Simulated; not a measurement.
# K2SnCl6, a composed functional: a self-consistent calculation at fixed positions

Program: an electronic-structure code (development build), plane waves with its own PAW datasets. The cell matches entry 1010077 of the Crystallography Open Database, at 1.027 times its volume per atom.

## Input

Lengths are in Å, energies in eV and positions fractional. Keys for the starting density, mixing and convergence are left out.

```yaml
crystal:
  lattice:
    - [0.0, 5.024159, 5.024159]
    - [5.024159, 0.0, 5.024159]
    - [5.024159, 5.024159, 0.0]
  atoms:
    - { symbol: K, position: [0.25, 0.25, 0.25] }
    - { symbol: K, position: [0.75, 0.75, 0.75] }
    - { symbol: Sn, position: [0.0, 0.0, 0.0] }
    - { symbol: Cl, position: [0.755, 0.245, 0.245] }
    - { symbol: Cl, position: [0.245, 0.755, 0.245] }
    - { symbol: Cl, position: [0.245, 0.755, 0.755] }
    - { symbol: Cl, position: [0.755, 0.245, 0.755] }
    - { symbol: Cl, position: [0.245, 0.245, 0.755] }
    - { symbol: Cl, position: [0.755, 0.755, 0.245] }
kpoints:
  mp_grid: { grid: [3, 3, 3], shift: [0.0, 0.0, 0.0] }
magnetization:
  spin_polarized: false
scf:
  occupations: { method: fermi_dirac, width: 0.0167 }
  lower_state_search: "off"
hamiltonian:
  pseudopotentials: { kind: paw }
  xc:
    exchange: { pbe: { weight: 1.0, kappa: 0.884, mu: 0.2031 } }
    correlation: { pbe: { weight: 1.0, beta: 0.0509 } }
basis:
  ecutwfc: 420
```

## Result

- Free energy: -15577.3672 eV per cell, -1730.8186 eV per atom (its zero depends on the PAW datasets)
- Energy extrapolated to zero smearing: -15577.3672 eV per cell
- Valence electrons: 74
- k-points at the start of the run: 4
- Spin: not polarised

Electrons near each atom are the smooth valence density's integral over a sphere (radii in Å: K 1.40, Sn 1.40, Cl 1.28). The spheres may overlap, only waves up to 11 Å⁻¹ are summed, and the values aren't ionic charges.

| Atom | Electrons |
|---|---|
| K 1 | 7.78 |
| K 2 | 7.78 |
| Sn 3 | 12.25 |
| Cl 4 | 6.21 |
| Cl 5 | 6.21 |
| Cl 6 | 6.21 |
| Cl 7 | 6.21 |
| Cl 8 | 6.21 |
| Cl 9 | 6.21 |

Long-wave Fourier components of the smooth valence density, as its integral over the cell times exp(-iG·r), in electrons:

| h k l | d, Å | Re | Im |
|---|---|---|---|
| 0 0 1 | 5.801 | 12.7 | 0.00 |
| 0 1 0 | 5.801 | 12.7 | 0.00 |
| 1 0 0 | 5.801 | 12.7 | 0.00 |
| 1 1 1 | 5.801 | 12.7 | 0.00 |
| 0 1 1 | 5.024 | 8.14 | 0.00 |
| 1 0 1 | 5.024 | 8.14 | 0.00 |
| 1 1 0 | 5.024 | 8.14 | 0.00 |
| 0 1 -1 | 3.553 | 11.9 | 0.00 |
| 1 0 -1 | 3.553 | 11.9 | 0.00 |
| 1 1 2 | 3.553 | 11.9 | 0.00 |
| 1 2 1 | 3.553 | 11.9 | 0.00 |
| 1 -1 0 | 3.553 | 11.9 | 0.00 |
| 2 1 1 | 3.553 | 11.9 | 0.00 |
| 0 1 2 | 3.030 | 7.87 | 0.00 |

This state isn't known to be the ground state.
